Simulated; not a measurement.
# Pd6Pb2SeMg, PBE: a self-consistent calculation at fixed positions

Program: an electronic-structure code (development build), plane waves with its own PAW datasets. The cell is a known structure type with other elements put in, at an estimated volume. It was generated, and needn't be a real material.

## Input

Lengths are in Å, energies in eV and positions fractional. Keys for the starting density, mixing and convergence are left out.

```yaml
crystal:
  lattice:
    - [0.0, 4.339241, 4.339241]
    - [4.339241, 0.0, 4.339241]
    - [4.339241, 4.339241, 0.0]
  atoms:
    - { symbol: Pd, position: [0.7393, 0.2607, 0.2607] }
    - { symbol: Pd, position: [0.2607, 0.7393, 0.2607] }
    - { symbol: Pd, position: [0.2607, 0.7393, 0.7393] }
    - { symbol: Pd, position: [0.7393, 0.2607, 0.7393] }
    - { symbol: Pd, position: [0.2607, 0.2607, 0.7393] }
    - { symbol: Pd, position: [0.7393, 0.7393, 0.2607] }
    - { symbol: Pb, position: [0.25, 0.25, 0.25] }
    - { symbol: Pb, position: [0.75, 0.75, 0.75] }
    - { symbol: Se, position: [0.5, 0.5, 0.5] }
    - { symbol: Mg, position: [0.0, 0.0, 0.0] }
kpoints:
  mp_grid: { grid: [4, 4, 4], shift: [0.0, 0.0, 0.0] }
magnetization:
  spin_polarized: false
scf:
  occupations: { method: gaussian, width: 0.1017 }
  lower_state_search: "off"
hamiltonian:
  pseudopotentials: { kind: paw }
  xc: pbe
basis:
  ecutwfc: 420
```

## Result

- Free energy: -73035.3501 eV per cell, -7303.5350 eV per atom (its zero depends on the PAW datasets)
- Energy extrapolated to zero smearing: -73035.3382 eV per cell
- Valence electrons: 162
- k-points at the start of the run: 8
- Spin: not polarised

Electrons near each atom are the smooth valence density's integral over a sphere (radii in Å: Pd 1.40, Pb 1.40, Se 1.40, Mg 1.40). The spheres may overlap, only waves up to 11 Å⁻¹ are summed, and the values aren't ionic charges.

| Atom | Electrons |
|---|---|
| Pd 1 | 17.79 |
| Pd 2 | 17.79 |
| Pd 3 | 17.79 |
| Pd 4 | 17.79 |
| Pd 5 | 17.79 |
| Pd 6 | 17.79 |
| Pb 7 | 12.05 |
| Pb 8 | 12.05 |
| Se 9 | 18.12 |
| Mg 10 | 10.54 |

Long-wave Fourier components of the smooth valence density, as its integral over the cell times exp(-iG·r), in electrons:

| h k l | d, Å | Re | Im |
|---|---|---|---|
| 0 0 1 | 5.011 | -11.2 | 0.00 |
| 0 1 0 | 5.011 | -11.2 | 0.00 |
| 1 0 0 | 5.011 | -11.2 | 0.00 |
| 1 1 1 | 5.011 | -11.2 | 0.00 |
| 0 1 1 | 4.339 | 30.3 | 0.00 |
| 1 0 1 | 4.339 | 30.3 | 0.00 |
| 1 1 0 | 4.339 | 30.3 | 0.00 |
| 0 1 -1 | 3.068 | 10.1 | 0.00 |
| 1 0 -1 | 3.068 | 10.1 | 0.00 |
| 1 1 2 | 3.068 | 10.1 | 0.00 |
| 1 2 1 | 3.068 | 10.1 | 0.00 |
| 1 -1 0 | 3.068 | 10.1 | 0.00 |
| 2 1 1 | 3.068 | 10.1 | 0.00 |
| 0 1 2 | 2.617 | -1.84 | 0.00 |

This state isn't known to be the ground state.
